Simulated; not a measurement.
# Sn4H3, a composed functional: a self-consistent calculation at fixed positions

Program: an electronic-structure code (development build), plane waves with its own PAW datasets. The cell is a crystal's, with a point defect. It was generated, and needn't be a real material.

## Input

Lengths are in Å, energies in eV and positions fractional. Keys for the starting density, mixing and convergence are left out.

```yaml
crystal:
  lattice:
    - [-2.170015, 2.285099, 4.523895]
    - [2.330077, -2.128078, 4.525416]
    - [2.218599, 2.175141, 0.079271]
  atoms:
    - { symbol: Sn, position: [0.966775, 0.016735, 0.064451] }
    - { symbol: Sn, position: [0.044366, 0.501386, 0.508474] }
    - { symbol: Sn, position: [0.547753, 0.954847, 0.489037] }
    - { symbol: Sn, position: [0.464801, 0.519731, 0.906188] }
    - { symbol: H, position: [0.272016, 0.739844, 0.564506] }
    - { symbol: H, position: [0.762441, 0.225898, 0.4729] }
    - { symbol: H, position: [0.811412, 0.737623, 0.019455] }
kpoints:
  mp_grid: { grid: [4, 4, 6], shift: [0.0, 0.0, 0.0] }
magnetization:
  spin_polarized: false
scf:
  occupations: { method: fermi_dirac, width: 0.0423 }
  lower_state_search: "off"
hamiltonian:
  pseudopotentials: { kind: paw }
  xc: { exchange: { rpbe: 0.86, slater: 0.14 }, correlation: vwn5 }
total_charge: -2
basis:
  ecutwfc: 420
```

## Result

- Free energy: -24251.6452 eV per cell, -3464.5207 eV per atom (its zero depends on the PAW datasets)
- Energy extrapolated to zero smearing: -24251.6407 eV per cell
- Valence electrons: 61
- k-points at the start of the run: 52
- Spin: not polarised

Electrons near each atom are the smooth valence density's integral over a sphere (radii in Å: Sn 1.40, H 0.66). The spheres may overlap, only waves up to 11 Å⁻¹ are summed, and the values aren't ionic charges.

| Atom | Electrons |
|---|---|
| Sn 1 | 12.81 |
| Sn 2 | 12.77 |
| Sn 3 | 12.75 |
| Sn 4 | 12.92 |
| H 5 | 0.81 |
| H 6 | 0.75 |
| H 7 | 0.75 |

Long-wave Fourier components of the smooth valence density, as its integral over the cell times exp(-iG·r), in electrons:

| h k l | d, Å | Re | Im |
|---|---|---|---|
| 1 0 0 | 5.170 | 0.36 | 0.91 |
| 0 1 0 | 5.169 | -0.44 | 4.35 |
| 1 1 0 | 4.520 | 1.22 | 5.60 |
| 1 -1 0 | 3.151 | 0.06 | 12.4 |
| 0 0 1 | 3.103 | -2.69 | 1.31 |
| 2 1 0 | 2.719 | 0.25 | 1.13 |
| 1 2 0 | 2.718 | -0.06 | -4.58 |
| 0 1 1 | 2.715 | -0.10 | -9.33 |
| 1 0 1 | 2.676 | 3.05 | -5.56 |
| 1 0 -1 | 2.646 | -1.32 | 6.43 |
| 1 1 1 | 2.621 | 24.6 | 0.80 |
| 0 1 -1 | 2.610 | 1.75 | 6.29 |
| 2 0 0 | 2.585 | 23.1 | -1.14 |
| 0 2 0 | 2.584 | 25.0 | 0.12 |

This state isn't known to be the ground state.
